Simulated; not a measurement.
# B2Hg3HfCd4S4, PBEsol: a self-consistent calculation at fixed positions

Program: an electronic-structure code (development build), plane waves with its own PAW datasets. The cell is a stack of two films. It was generated, and needn't be a real material.

## Input

Lengths are in Å, energies in eV and positions fractional. Keys for the starting density, mixing and convergence are left out.

```yaml
crystal:
  lattice:
    - [3.8432, 0.012252, 0.019437]
    - [0.01972, 6.168715, -0.054987]
    - [0.064261, -0.112949, 12.720116]
  atoms:
    - { symbol: B, position: [0.89775, 0.719108, 0.075289] }
    - { symbol: B, position: [0.854761, 0.21547, 0.186383] }
    - { symbol: Hg, position: [0.348879, 0.985767, 0.097914] }
    - { symbol: Hg, position: [0.355279, 0.200103, 0.280214] }
    - { symbol: Hg, position: [0.299259, 0.518457, 0.128437] }
    - { symbol: Hf, position: [0.846742, 0.716115, 0.266037] }
    - { symbol: Cd, position: [0.766023, 0.689202, 0.573059] }
    - { symbol: Cd, position: [0.068849, 0.665463, 0.91243] }
    - { symbol: Cd, position: [0.143192, 0.15938, 0.480023] }
    - { symbol: Cd, position: [0.705796, 0.182305, 0.783445] }
    - { symbol: S, position: [0.789057, 0.045416, 0.570778] }
    - { symbol: S, position: [0.194026, 0.106772, 0.888781] }
    - { symbol: S, position: [0.255852, 0.536363, 0.492721] }
    - { symbol: S, position: [0.611234, 0.517947, 0.799568] }
kpoints:
  mp_grid: { grid: [5, 3, 2], shift: [0.5, 0.5, 0.5] }
magnetization:
  spin_polarized: false
scf:
  occupations: { method: fermi_dirac }
  lower_state_search: "off"
hamiltonian:
  pseudopotentials: { kind: paw }
  xc: pbesol
basis:
  ecutwfc: 420
```

## Result

- Free energy: -93174.5093 eV per cell, -6655.3221 eV per atom (its zero depends on the PAW datasets)
- Energy extrapolated to zero smearing: -93174.4307 eV per cell
- Valence electrons: 196
- k-points at the start of the run: 15
- Spin: not polarised

Electrons near each atom are the smooth valence density's integral over a sphere (radii in Å: B 1.15, Hg 1.40, Hf 1.40, Cd 1.40, S 1.32). The spheres may overlap, only waves up to 11 Å⁻¹ are summed, and the values aren't ionic charges.

| Atom | Electrons |
|---|---|
| B 1 | 2.76 |
| B 2 | 2.42 |
| Hg 3 | 18.65 |
| Hg 4 | 18.85 |
| Hg 5 | 18.86 |
| Hf 6 | 23.73 |
| Cd 7 | 19.08 |
| Cd 8 | 18.85 |
| Cd 9 | 19.42 |
| Cd 10 | 19.15 |
| S 11 | 6.13 |
| S 12 | 5.34 |
| S 13 | 5.47 |
| S 14 | 5.56 |

Long-wave Fourier components of the smooth valence density, as its integral over the cell times exp(-iG·r), in electrons:

| h k l | d, Å | Re | Im |
|---|---|---|---|
| 0 0 1 | 12.718 | 5.92 | -26.5 |
| 0 0 2 | 6.359 | -9.34 | -9.05 |
| 0 1 0 | 6.168 | 0.82 | 7.30 |
| 0 1 -1 | 5.589 | -14.1 | 12.3 |
| 0 1 1 | 5.511 | 1.57 | 12.5 |
| 0 1 -2 | 4.467 | -12.7 | 10.5 |
| 0 1 2 | 4.388 | 17.8 | 13.5 |
| 0 0 3 | 4.239 | -42.0 | 23.8 |
| 1 0 0 | 3.843 | 11.9 | -8.53 |
| 1 0 1 | 3.689 | -38.9 | -17.1 |
| 1 0 -1 | 3.668 | 23.0 | -27.6 |
| 0 1 -3 | 3.523 | 42.4 | 31.2 |
| 0 1 3 | 3.465 | -38.4 | -2.67 |
| 1 0 2 | 3.304 | 14.1 | -10.1 |

This state isn't known to be the ground state.
